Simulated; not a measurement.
# H8Ba4Fe, r2SCAN: a self-consistent calculation at fixed positions

Program: an electronic-structure code (development build), plane waves with its own PAW datasets. The cell is a crystal's, with a point defect. It was generated, and needn't be a real material.

## Input

Lengths are in Å, energies in eV and positions fractional. Keys for the starting density, mixing and convergence are left out.

```yaml
crystal:
  lattice:
    - [7.112672, 0.042037, 0.060224]
    - [0.025797, 4.300191, 0.004268]
    - [0.069676, 0.008046, 8.206784]
  atoms:
    - { symbol: H, position: [0.042164, 0.25109, 0.161533] }
    - { symbol: H, position: [0.45883, 0.758222, 0.681408] }
    - { symbol: H, position: [0.535315, 0.23412, 0.311832] }
    - { symbol: H, position: [0.972204, 0.743048, 0.810864] }
    - { symbol: Ba, position: [0.255293, 0.232019, 0.889973] }
    - { symbol: Ba, position: [0.254057, 0.755267, 0.396098] }
    - { symbol: Ba, position: [0.746813, 0.247841, 0.601943] }
    - { symbol: Ba, position: [0.723103, 0.73979, 0.116639] }
    - { symbol: H, position: [0.626643, 0.230929, 0.912772] }
    - { symbol: H, position: [0.852736, 0.766245, 0.404437] }
    - { symbol: H, position: [0.138313, 0.248155, 0.574448] }
    - { symbol: H, position: [0.354796, 0.748316, 0.085288] }
    - { symbol: Fe, position: [0.131895, 0.68635, 0.087609] }
kpoints:
  mp_grid: { grid: [3, 4, 3], shift: [0.5, 0.5, 0.5] }
magnetization:
  spin_polarized: false
scf:
  occupations: { method: fermi_dirac, width: 0.0135 }
  lower_state_search: "off"
hamiltonian:
  pseudopotentials: { kind: paw }
  xc: r2scan
total_charge: 1
basis:
  ecutwfc: 500
```

## Result

- Free energy: -28479.1959 eV per cell, -2190.7074 eV per atom (its zero depends on the PAW datasets)
- Energy extrapolated to zero smearing: -28479.1917 eV per cell
- Valence electrons: 63
- k-points at the start of the run: 18
- Spin: not polarised

Electrons near each atom are the smooth valence density's integral over a sphere (radii in Å: H 0.66, Ba 1.40, Fe 1.40). The spheres may overlap, only waves up to 11 Å⁻¹ are summed, and the values aren't ionic charges.

| Atom | Electrons |
|---|---|
| H 1 | 0.57 |
| H 2 | 0.58 |
| H 3 | 0.60 |
| H 4 | 0.55 |
| Ba 5 | 7.38 |
| Ba 6 | 7.33 |
| Ba 7 | 7.27 |
| Ba 8 | 7.30 |
| H 9 | 0.63 |
| H 10 | 0.63 |
| H 11 | 0.63 |
| H 12 | 0.70 |
| Fe 13 | 15.55 |

Long-wave Fourier components of the smooth valence density, as its integral over the cell times exp(-iG·r), in electrons:

| h k l | d, Å | Re | Im |
|---|---|---|---|
| 0 0 1 | 8.206 | 12.3 | -8.25 |
| 1 0 0 | 7.112 | 8.04 | -11.3 |
| 1 0 1 | 5.420 | 2.07 | -13.7 |
| 1 0 -1 | 5.330 | 11.5 | -4.92 |
| 0 1 0 | 4.300 | -4.38 | 12.2 |
| 0 0 2 | 4.103 | 9.95 | -11.7 |
| 0 1 1 | 3.812 | 12.7 | 12.8 |
| 0 1 -1 | 3.806 | -21.4 | 6.73 |
| 1 1 0 | 3.699 | 5.17 | 10.3 |
| 1 -1 0 | 3.660 | -12.1 | -4.46 |
| 1 0 2 | 3.580 | 10.1 | -11.7 |
| 2 0 0 | 3.556 | -16.4 | -13.9 |
| 1 0 -2 | 3.528 | -1.90 | 2.50 |
| 1 1 1 | 3.385 | -1.21 | 6.22 |

This state isn't known to be the ground state.
